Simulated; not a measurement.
# F2O2Cl2Pb4, r2SCAN: a self-consistent calculation at fixed positions

Program: an electronic-structure code (development build), plane waves with its own PAW datasets. The cell is a slab in vacuum. It was generated, and needn't be a real material.

## Input

Lengths are in Å, energies in eV and positions fractional. Keys for the starting density, mixing and convergence are left out.

```yaml
crystal:
  lattice:
    - [8.391904, 0.0, 0.0]
    - [-2.02904, -6.785348, 0.0]
    - [0.0, 0.0, 19.90328475]
  atoms:
    - { symbol: F, position: [0.529752, 0.445031, 0.43475728] }
    - { symbol: F, position: [0.783969, 0.389098, 0.52193572] }
    - { symbol: O, position: [0.254544, 0.399215, 0.51740163] }
    - { symbol: O, position: [0.041799, 0.45645, 0.42706519] }
    - { symbol: Cl, position: [0.152737, 0.8431, 0.5627176] }
    - { symbol: Cl, position: [0.596749, 0.802761, 0.57293481] }
    - { symbol: Pb, position: [0.988179, 0.183741, 0.50952997] }
    - { symbol: Pb, position: [0.480684, 0.209299, 0.505541] }
    - { symbol: Pb, position: [0.886265, 0.659494, 0.43986227] }
    - { symbol: Pb, position: [0.339896, 0.696176, 0.45061172] }
kpoints:
  mp_grid: { grid: [3, 3, 1], shift: [0.5, 0.5, 0.0] }
magnetization:
  spin_polarized: false
scf:
  occupations: { method: fermi_dirac }
  lower_state_search: "off"
hamiltonian:
  pseudopotentials: { kind: paw }
  xc: r2scan
efield:
  axis: 3
  dipole_correction: true
  amplitude: -0.024
basis:
  ecutwfc: 500
```

## Result

- Free energy: -52607.8144 eV per cell, -5260.7814 eV per atom (its zero depends on the PAW datasets)
- Energy extrapolated to zero smearing: -52607.8143 eV per cell
- Valence electrons: 96
- k-points at the start of the run: 5
- Spin: not polarised

Electrons near each atom are the smooth valence density's integral over a sphere (radii in Å: F 0.96, O 0.95, Cl 1.28, Pb 1.40). The spheres may overlap, only waves up to 11 Å⁻¹ are summed, and the values aren't ionic charges.

| Atom | Electrons |
|---|---|
| F 1 | 6.71 |
| F 2 | 6.67 |
| O 3 | 5.49 |
| O 4 | 5.52 |
| Cl 5 | 6.12 |
| Cl 6 | 6.11 |
| Pb 7 | 11.75 |
| Pb 8 | 11.77 |
| Pb 9 | 11.78 |
| Pb 10 | 11.71 |

Long-wave Fourier components of the smooth valence density, as its integral over the cell times exp(-iG·r), in electrons:

| h k l | d, Å | Re | Im |
|---|---|---|---|
| 0 0 1 | 19.903 | -90.4 | -5.84 |
| 0 0 2 | 9.952 | 75.1 | 10.3 |
| 1 0 0 | 8.040 | 1.39 | -4.00 |
| 1 0 1 | 7.455 | -1.52 | 2.18 |
| 1 0 -1 | 7.455 | -0.95 | 5.69 |
| 0 1 0 | 6.785 | -19.1 | -1.55 |
| 0 0 3 | 6.634 | -54.1 | -12.5 |
| 0 1 1 | 6.422 | 20.3 | 13.4 |
| 0 1 -1 | 6.422 | 15.0 | -6.56 |
| 1 0 2 | 6.254 | 1.38 | -1.06 |
| 1 0 -2 | 6.254 | 0.25 | -6.40 |
| 1 -1 0 | 6.122 | -4.62 | -2.44 |
| 1 -1 1 | 5.851 | 2.23 | 3.47 |
| 1 -1 -1 | 5.851 | 6.30 | 1.10 |

This state isn't known to be the ground state.
